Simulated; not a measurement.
# F2LaOs2, PBE: a self-consistent calculation at fixed positions

Program: an electronic-structure code (development build), plane waves with its own PAW datasets. The cell is a known structure type with other elements put in, at an estimated volume. It was generated, and needn't be a real material.

## Input

Lengths are in Å, energies in eV and positions fractional. Keys for the starting density, mixing and convergence are left out.

```yaml
crystal:
  lattice:
    - [0.0, 3.956753, 0.0]
    - [3.956753, 0.0, 0.0]
    - [1.978377, 1.978377, -4.755608]
  atoms:
    - { symbol: F, position: [0.376, 0.376, 0.248] }
    - { symbol: F, position: [0.624, 0.624, 0.752] }
    - { symbol: La, position: [0.0, 0.0, 0.0] }
    - { symbol: Os, position: [0.75, 0.25, 0.5] }
    - { symbol: Os, position: [0.25, 0.75, 0.5] }
kpoints:
  mp_grid: { grid: [5, 5, 4], shift: [0.5, 0.5, 0.0] }
magnetization:
  spin_polarized: false
scf:
  occupations: { method: fermi_dirac }
  lower_state_search: "off"
hamiltonian:
  pseudopotentials: { kind: paw }
  xc: pbe
basis:
  ecutwfc: 420
```

## Result

- Free energy: -30629.6904 eV per cell, -6125.9381 eV per atom (its zero depends on the PAW datasets)
- Energy extrapolated to zero smearing: -30629.5977 eV per cell
- Valence electrons: 57
- k-points at the start of the run: 33
- Spin: not polarised

Electrons near each atom are the smooth valence density's integral over a sphere (radii in Å: F 0.96, La 1.40, Os 1.40). The spheres may overlap, only waves up to 11 Å⁻¹ are summed, and the values aren't ionic charges.

| Atom | Electrons |
|---|---|
| F 1 | 6.71 |
| F 2 | 6.71 |
| La 3 | 8.38 |
| Os 4 | 14.79 |
| Os 5 | 14.79 |

Long-wave Fourier components of the smooth valence density, as its integral over the cell times exp(-iG·r), in electrons:

| h k l | d, Å | Re | Im |
|---|---|---|---|
| 0 0 1 | 4.756 | -18.0 | 0.00 |
| 0 1 0 | 3.653 | -2.85 | 0.00 |
| 0 1 1 | 3.653 | -2.85 | 0.00 |
| 1 0 0 | 3.653 | -2.85 | 0.00 |
| 1 0 1 | 3.653 | -2.85 | 0.00 |
| 1 1 1 | 2.798 | -2.85 | 0.00 |
| 1 -1 0 | 2.798 | -2.85 | 0.00 |
| 0 1 2 | 2.474 | 9.07 | 0.00 |
| 0 1 -1 | 2.474 | 9.07 | 0.00 |
| 1 0 2 | 2.474 | 9.07 | 0.00 |
| 1 0 -1 | 2.474 | 9.07 | 0.00 |
| 1 -1 1 | 2.412 | 16.7 | 0.00 |
| 1 -1 -1 | 2.412 | 16.7 | 0.00 |
| 1 1 0 | 2.412 | 16.7 | 0.00 |

This state isn't known to be the ground state.
